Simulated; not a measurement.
# CeAu2In, PBE: a self-consistent calculation at fixed positions

Program: an electronic-structure code (development build), plane waves with its own PAW datasets. The cell is disordered. It was generated, and needn't be a real material.

## Input

Lengths are in Å, energies in eV and positions fractional. Keys for the starting density, mixing and convergence are left out.

```yaml
crystal:
  lattice:
    - [5.027351, 0.321161, 0.35527]
    - [-0.133482, 3.624625, -0.44288]
    - [-0.413739, 0.073599, 5.367876]
  atoms:
    - { symbol: Ce, position: [0.126201, 0.089656, 0.628345] }
    - { symbol: Au, position: [0.61885, 0.079958, 0.284849] }
    - { symbol: Au, position: [0.198027, 0.523794, 0.161102] }
    - { symbol: In, position: [0.622136, 0.518407, 0.849897] }
kpoints:
  mp_grid: { grid: [4, 5, 4], shift: [0.5, 0.5, 0.0] }
magnetization:
  spin_polarized: false
scf:
  occupations: { method: fermi_dirac }
  lower_state_search: "off"
hamiltonian:
  pseudopotentials: { kind: paw }
  xc: pbe
basis:
  ecutwfc: 420
```

## Result

- Free energy: -38473.0527 eV per cell, -9618.2632 eV per atom (its zero depends on the PAW datasets)
- Energy extrapolated to zero smearing: -38472.9182 eV per cell
- Valence electrons: 63
- k-points at the start of the run: 40
- Spin: not polarised

Electrons near each atom are the smooth valence density's integral over a sphere (radii in Å: Ce 1.40, Au 1.40, In 1.40). The spheres may overlap, only waves up to 11 Å⁻¹ are summed, and the values aren't ionic charges.

| Atom | Electrons |
|---|---|
| Ce 1 | 9.33 |
| Au 2 | 17.78 |
| Au 3 | 17.84 |
| In 4 | 11.50 |

Long-wave Fourier components of the smooth valence density, as its integral over the cell times exp(-iG·r), in electrons:

| h k l | d, Å | Re | Im |
|---|---|---|---|
| 0 0 1 | 5.355 | 5.38 | -14.7 |
| 1 0 0 | 5.049 | -8.31 | -2.82 |
| 1 0 -1 | 3.680 | 1.59 | -6.30 |
| 1 0 1 | 3.667 | -5.85 | 1.67 |
| 0 1 0 | 3.634 | -5.21 | -6.71 |
| 0 1 -1 | 3.164 | -13.2 | 8.20 |
| 1 1 0 | 2.974 | -0.06 | 12.3 |
| 1 -1 0 | 2.925 | -6.28 | 7.50 |
| 0 1 1 | 2.871 | -17.6 | 0.62 |
| 1 1 -1 | 2.703 | -23.7 | -6.14 |
| 0 0 2 | 2.677 | -16.4 | -2.17 |
| 1 -1 1 | 2.660 | 14.5 | 23.2 |
| 2 0 0 | 2.525 | -6.85 | -25.3 |
| 1 1 1 | 2.509 | 24.9 | 10.6 |

This state isn't known to be the ground state.
